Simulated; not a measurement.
# Zr2Ti2O6, r2SCAN: a self-consistent calculation at fixed positions

Program: an electronic-structure code (development build), plane waves with its own PAW datasets. The cell is a known structure type with other elements put in, at an estimated volume. It was generated, and needn't be a real material.

## Input

Lengths are in Å, energies in eV and positions fractional. Keys for the starting density, mixing and convergence are left out.

```yaml
crystal:
  lattice:
    - [3.64207313, 0.0, 0.0]
    - [0.0, 7.28414626, 0.0]
    - [0.0, 0.0, 3.65864497]
  atoms:
    - { symbol: Zr, position: [0.0, 0.0, 0.0], spin: 0.0 }
    - { symbol: Zr, position: [0.0, 0.5, 0.0], spin: 0.0 }
    - { symbol: Ti, position: [0.5, 0.25, 0.49], spin: 1.0 }
    - { symbol: Ti, position: [0.5, 0.75, 0.49], spin: 1.0 }
    - { symbol: O, position: [0.5, 0.25, 0.019], spin: 0.0 }
    - { symbol: O, position: [0.5, 0.75, 0.019], spin: 0.0 }
    - { symbol: O, position: [0.5, 0.0, 0.517], spin: 0.0 }
    - { symbol: O, position: [0.5, 0.5, 0.517], spin: 0.0 }
    - { symbol: O, position: [0.0, 0.25, 0.517], spin: 0.0 }
    - { symbol: O, position: [0.0, 0.75, 0.517], spin: 0.0 }
kpoints:
  mp_grid: { grid: [5, 3, 5], shift: [0.5, 0.0, 0.0] }
magnetization:
  spin_polarized: true
scf:
  occupations: { method: fermi_dirac, width: 0.0355 }
hamiltonian:
  pseudopotentials: { kind: paw }
  xc: r2scan
basis:
  ecutwfc: 500
```

## Result

- Free energy: -16818.5027 eV per cell, -1681.8503 eV per atom (its zero depends on the PAW datasets)
- Energy extrapolated to zero smearing: -16818.4930 eV per cell
- Valence electrons: 84
- k-points at the start of the run: 18
- Spin: collinear
- Total spin moment of the cell: about 2.3 μB

Electrons near each atom are the smooth valence density's integral over a sphere (radii in Å: Zr 1.40, Ti 1.40, O 0.95). The spheres may overlap, only waves up to 11 Å⁻¹ are summed, and the values aren't ionic charges. The spin moments are the program's own, from other spheres that don't overlap.

| Atom | Electrons | Spin moment, μB |
|---|---|---|
| Zr 1 | 9.87 | 0.62 |
| Zr 2 | 9.87 | 0.62 |
| Ti 3 | 13.89 | 0.08 |
| Ti 4 | 13.89 | 0.08 |
| O 5 | 5.93 | 0.01 |
| O 6 | 5.93 | 0.01 |
| O 7 | 5.92 | 0.00 |
| O 8 | 5.92 | 0.00 |
| O 9 | 5.92 | 0.00 |
| O 10 | 5.92 | 0.00 |

Long-wave Fourier components of the smooth valence density, as its integral over the cell times exp(-iG·r), in electrons:

| h k l | d, Å | Re | Im |
|---|---|---|---|
| 0 0 1 | 3.659 | -12.3 | -0.10 |
| 0 2 0 | 3.642 | -12.3 | 0.00 |
| 1 0 0 | 3.642 | -12.3 | 0.00 |
| 0 2 1 | 2.581 | 14.5 | 1.80 |
| 0 2 -1 | 2.581 | 14.5 | -1.80 |
| 1 0 1 | 2.581 | 14.5 | 1.80 |
| 1 0 -1 | 2.581 | 14.5 | -1.80 |
| 1 2 0 | 2.575 | 14.4 | 0.00 |
| 1 -2 0 | 2.575 | 14.4 | 0.00 |
| 1 2 1 | 2.106 | 16.3 | -2.85 |
| 1 2 -1 | 2.106 | 16.3 | 2.85 |
| 1 -2 1 | 2.106 | 16.3 | -2.85 |
| 1 -2 -1 | 2.106 | 16.3 | 2.85 |
| 0 0 2 | 1.829 | 29.7 | -2.55 |

This state isn't known to be the ground state.
